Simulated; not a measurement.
# Ru, PBE: a self-consistent calculation at fixed positions

Program: an electronic-structure code (development build), plane waves with its own PAW datasets. The system is an isolated atom, molecule or cluster in a periodic box.

## Input

Lengths are in Å, energies in eV and positions fractional. Keys for the starting density, mixing and convergence are left out.

```yaml
crystal:
  lattice:
    - [6.527791, 0.0, 0.0]
    - [0.0, 9.308255, 0.0]
    - [0.0, 0.0, 5.833971]
  atoms:
    - { symbol: Ru, position: [0.355417, 0.96726, 0.728093] }
kpoints:
  mp_grid: { grid: [1, 1, 1], shift: [0.0, 0.0, 0.0] }
magnetization:
  spin_polarized: false
scf:
  occupations: { method: fermi_dirac }
  lower_state_search: "off"
hamiltonian:
  pseudopotentials: { kind: paw }
  xc: pbe
basis:
  ecutwfc: 420
```

## Result

- Free energy: -5870.6330 eV per cell, -5870.6330 eV per atom (its zero depends on the PAW datasets)
- Energy extrapolated to zero smearing: -5870.2916 eV per cell
- Valence electrons: 16
- k-points at the start of the run: 1
- Spin: not polarised

Electrons near each atom are the smooth valence density's integral over a sphere (radii in Å: Ru 1.40). The spheres may overlap, only waves up to 11 Å⁻¹ are summed, and the values aren't ionic charges.

| Atom | Electrons |
|---|---|
| Ru 1 | 14.53 |

Long-wave Fourier components of the smooth valence density, as its integral over the cell times exp(-iG·r), in electrons:

| h k l | d, Å | Re | Im |
|---|---|---|---|
| 0 1 0 | 9.308 | 14.7 | 3.08 |
| 1 0 0 | 6.528 | -8.70 | -11.1 |
| 0 0 1 | 5.834 | -1.88 | 13.6 |
| 1 1 0 | 5.345 | -5.91 | -12.0 |
| 1 -1 0 | 5.345 | -10.2 | -8.66 |
| 0 1 1 | 4.943 | -4.37 | 12.2 |
| 0 1 -1 | 4.943 | 0.88 | -13.0 |
| 0 2 0 | 4.654 | 11.7 | 5.12 |
| 1 0 1 | 4.350 | 10.6 | -6.16 |
| 1 0 -1 | 4.350 | -8.57 | 8.83 |
| 1 1 1 | 3.941 | 11.1 | -3.68 |
| 1 1 -1 | 3.941 | -9.71 | 6.56 |
| 1 -1 1 | 3.941 | 8.73 | -7.82 |
| 1 -1 -1 | 3.941 | -6.28 | 9.90 |

This state isn't known to be the ground state.
